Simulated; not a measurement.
# Rb2Cl6Co2, HSE06: a self-consistent calculation at fixed positions

Program: an electronic-structure code (development build), plane waves with its own PAW datasets. The cell is a known structure type with other elements put in, at an estimated volume. It was generated, and needn't be a real material.

## Input

Lengths are in Å, energies in eV and positions fractional. Keys for the starting density, mixing and convergence are left out.

```yaml
crystal:
  lattice:
    - [6.937136, 0.0, 0.0]
    - [-3.468568, 6.00774, 0.0]
    - [0.0, 0.0, 5.890831]
  atoms:
    - { symbol: Rb, position: [0.3333, 0.6667, 0.75] }
    - { symbol: Rb, position: [0.6666, 0.3333, 0.25] }
    - { symbol: Cl, position: [0.1566, 0.8434, 0.25] }
    - { symbol: Cl, position: [0.3132, 0.1566, 0.75] }
    - { symbol: Cl, position: [0.1566, 0.3132, 0.25] }
    - { symbol: Cl, position: [0.8434, 0.1566, 0.75] }
    - { symbol: Cl, position: [0.6868, 0.8434, 0.25] }
    - { symbol: Cl, position: [0.8434, 0.6868, 0.75] }
    - { symbol: Co, position: [0.0, 0.0, 0.0] }
    - { symbol: Co, position: [0.0, 0.0, 0.5] }
kpoints:
  mp_grid: { grid: [2, 2, 2], shift: [0, 0, 0] }
magnetization:
  spin_polarized: false
scf:
  occupations: { method: fermi_dirac }
hamiltonian:
  pseudopotentials: { kind: paw }
  xc: hse06
basis:
  ecutwfc: 420
```

## Result

The hybrid ran on the mesh above. Its free energy and density were then corrected to a 3×3×3 mesh, by adding the change that a PBE run showed between the two meshes.

- Free energy: -23279.7858 eV per cell, -2327.9786 eV per atom (its zero depends on the PAW datasets)
- Valence electrons: 94
- k-points at the start of the run: 6
- Spin: not polarised

Electrons near each atom are the smooth valence density's integral over a sphere (radii in Å: Rb 1.40, Cl 1.28, Co 1.39). The spheres may overlap, only waves up to 11 Å⁻¹ are summed, and the values aren't ionic charges.

| Atom | Electrons |
|---|---|
| Rb 1 | 7.46 |
| Rb 2 | 7.46 |
| Cl 3 | 6.27 |
| Cl 4 | 6.27 |
| Cl 5 | 6.27 |
| Cl 6 | 6.27 |
| Cl 7 | 6.27 |
| Cl 8 | 6.27 |
| Co 9 | 16.47 |
| Co 10 | 16.47 |

Long-wave Fourier components of the smooth valence density, as its integral over the cell times exp(-iG·r), in electrons:

| h k l | d, Å | Re | Im |
|---|---|---|---|
| 0 1 0 | 6.008 | 32.5 | 0.00 |
| 1 0 0 | 6.008 | 32.5 | 0.00 |
| 1 -1 0 | 6.008 | 32.5 | 0.00 |
| 0 1 1 | 4.206 | -2.64 | 0.00 |
| 0 1 -1 | 4.206 | 2.64 | 0.00 |
| 1 0 1 | 4.206 | 2.64 | 0.00 |
| 1 0 -1 | 4.206 | -2.64 | 0.00 |
| 1 -1 1 | 4.206 | -2.64 | 0.00 |
| 1 -1 -1 | 4.206 | 2.64 | 0.00 |
| 1 1 0 | 3.469 | 28.2 | 0.00 |
| 1 -2 0 | 3.469 | 28.2 | 0.00 |
| 2 -1 0 | 3.469 | 28.2 | 0.01 |
| 0 2 0 | 3.004 | 10.5 | 0.00 |
| 2 0 0 | 3.004 | 10.5 | 0.00 |

This state isn't known to be the ground state.
